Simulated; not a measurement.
# Ge6Ta3, a composed functional: a self-consistent calculation at fixed positions

Program: an electronic-structure code (development build), plane waves with its own PAW datasets. The cell is a slab in vacuum. It was generated, and needn't be a real material.

## Input

Lengths are in Å, energies in eV and positions fractional. Keys for the starting density, mixing and convergence are left out.

```yaml
crystal:
  lattice:
    - [8.790357, 0.0, 0.0]
    - [0.058116, -6.959666, 0.0]
    - [0.0, 0.0, 15.124034]
  atoms:
    - { symbol: Ge, position: [0.550095, 0.504127, 0.122918] }
    - { symbol: Ge, position: [0.954922, 0.834675, 0.040407] }
    - { symbol: Ge, position: [0.795183, 0.162678, 0.038351] }
    - { symbol: Ge, position: [0.203076, 0.506294, 0.120038] }
    - { symbol: Ge, position: [0.298742, 0.839476, 0.037711] }
    - { symbol: Ge, position: [0.459605, 0.167483, 0.041337] }
    - { symbol: Ta, position: [0.878143, 0.505207, 0.115919] }
    - { symbol: Ta, position: [0.627595, 0.84456, 0.040286] }
    - { symbol: Ta, position: [0.131672, 0.163104, 0.034047] }
kpoints:
  mp_grid: { grid: [2, 3, 1], shift: [0.0, 0.5, 0.0] }
magnetization:
  spin_polarized: false
scf:
  occupations: { method: gaussian, width: 0.0701 }
  lower_state_search: "off"
hamiltonian:
  pseudopotentials: { kind: paw }
  xc: { exchange: rpw86, correlation: pbe }
basis:
  ecutwfc: 420
```

## Result

- Free energy: -55960.9646 eV per cell, -6217.8850 eV per atom (its zero depends on the PAW datasets)
- Energy extrapolated to zero smearing: -55960.9304 eV per cell
- Valence electrons: 123
- k-points at the start of the run: 4
- Spin: not polarised

Electrons near each atom are the smooth valence density's integral over a sphere (radii in Å: Ge 1.40, Ta 1.40). The spheres may overlap, only waves up to 11 Å⁻¹ are summed, and the values aren't ionic charges.

| Atom | Electrons |
|---|---|
| Ge 1 | 12.68 |
| Ge 2 | 12.88 |
| Ge 3 | 12.86 |
| Ge 4 | 12.68 |
| Ge 5 | 12.77 |
| Ge 6 | 12.77 |
| Ta 7 | 10.83 |
| Ta 8 | 10.91 |
| Ta 9 | 10.85 |

Long-wave Fourier components of the smooth valence density, as its integral over the cell times exp(-iG·r), in electrons:

| h k l | d, Å | Re | Im |
|---|---|---|---|
| 0 0 1 | 15.124 | 107 | -46.7 |
| 1 0 0 | 8.790 | -0.90 | -0.18 |
| 1 0 1 | 7.600 | -0.53 | 1.02 |
| 1 0 -1 | 7.600 | -0.33 | -1.20 |
| 0 0 2 | 7.562 | 68.6 | -72.5 |
| 0 1 0 | 6.960 | 1.67 | 0.77 |
| 0 1 1 | 6.322 | 11.2 | 15.9 |
| 0 1 -1 | 6.322 | 9.27 | -15.1 |
| 1 0 2 | 5.733 | 0.60 | 1.74 |
| 1 0 -2 | 5.733 | 0.78 | -1.31 |
| 1 1 0 | 5.479 | 2.21 | 3.91 |
| 1 -1 0 | 5.434 | -1.72 | -1.58 |
| 1 1 1 | 5.151 | 3.89 | 2.41 |
| 1 1 -1 | 5.151 | -0.16 | 4.52 |

This state isn't known to be the ground state.
